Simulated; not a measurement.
# Sb4I4Se4, r2SCAN: a self-consistent calculation at fixed positions

Program: an electronic-structure code (development build), plane waves with its own PAW datasets. The cell is a known structure type with other elements put in, at an estimated volume. It was generated, and needn't be a real material.

## Input

Lengths are in Å, energies in eV and positions fractional. Keys for the starting density, mixing and convergence are left out.

```yaml
crystal:
  lattice:
    - [8.558009, 0.0, 0.0]
    - [0.0, 4.153193, 0.0]
    - [0.0, 0.0, 10.405371]
  atoms:
    - { symbol: Sb, position: [0.87147, 0.25, 0.37255] }
    - { symbol: Sb, position: [0.62853, 0.75, 0.87255] }
    - { symbol: Sb, position: [0.37147, 0.25, 0.12745] }
    - { symbol: Sb, position: [0.12853, 0.75, 0.62745] }
    - { symbol: I, position: [0.01489, 0.75, 0.17185] }
    - { symbol: I, position: [0.48511, 0.25, 0.67185] }
    - { symbol: I, position: [0.51489, 0.75, 0.32815] }
    - { symbol: I, position: [0.98511, 0.25, 0.82815] }
    - { symbol: Se, position: [0.1694, 0.25, 0.4485] }
    - { symbol: Se, position: [0.3306, 0.75, 0.9485] }
    - { symbol: Se, position: [0.6694, 0.25, 0.0515] }
    - { symbol: Se, position: [0.8306, 0.75, 0.5515] }
kpoints:
  mp_grid: { grid: [2, 4, 2], shift: [0.5, 0.0, 0.0] }
magnetization:
  spin_polarized: false
scf:
  occupations: { method: methfessel_paxton, width: 0.1532 }
  lower_state_search: "off"
hamiltonian:
  pseudopotentials: { kind: paw }
  xc: r2scan
basis:
  ecutwfc: 500
```

## Result

- Free energy: -78025.1528 eV per cell, -6502.0961 eV per atom (its zero depends on the PAW datasets)
- Energy extrapolated to zero smearing: -78025.1528 eV per cell
- Valence electrons: 192
- k-points at the start of the run: 6
- Spin: not polarised

Electrons near each atom are the smooth valence density's integral over a sphere (radii in Å: Sb 1.40, I 1.40, Se 1.40). The spheres may overlap, only waves up to 11 Å⁻¹ are summed, and the values aren't ionic charges.

| Atom | Electrons |
|---|---|
| Sb 1 | 12.84 |
| Sb 2 | 12.84 |
| Sb 3 | 12.84 |
| Sb 4 | 12.84 |
| I 5 | 15.08 |
| I 6 | 15.08 |
| I 7 | 15.08 |
| I 8 | 15.08 |
| Se 9 | 14.96 |
| Se 10 | 14.96 |
| Se 11 | 14.96 |
| Se 12 | 14.96 |

Long-wave Fourier components of the smooth valence density, as its integral over the cell times exp(-iG·r), in electrons:

| h k l | d, Å | Re | Im |
|---|---|---|---|
| 1 0 1 | 6.610 | -23.6 | 0.00 |
| 1 0 -1 | 6.610 | -23.6 | 0.00 |
| 0 0 2 | 5.203 | 11.4 | 0.00 |
| 1 0 2 | 4.446 | -8.71 | 0.00 |
| 1 0 -2 | 4.446 | 8.71 | 0.00 |
| 2 0 0 | 4.279 | 21.1 | 0.00 |
| 2 0 1 | 3.957 | 8.71 | 0.00 |
| 2 0 -1 | 3.957 | -8.71 | 0.00 |
| 0 1 1 | 3.857 | -2.92 | 0.00 |
| 0 1 -1 | 3.857 | 2.92 | 0.00 |
| 1 1 1 | 3.517 | 21.7 | 0.00 |
| 1 1 -1 | 3.517 | 21.7 | 0.00 |
| 1 -1 1 | 3.517 | -21.7 | 0.00 |
| 1 -1 -1 | 3.517 | -21.7 | 0.00 |

This state isn't known to be the ground state.
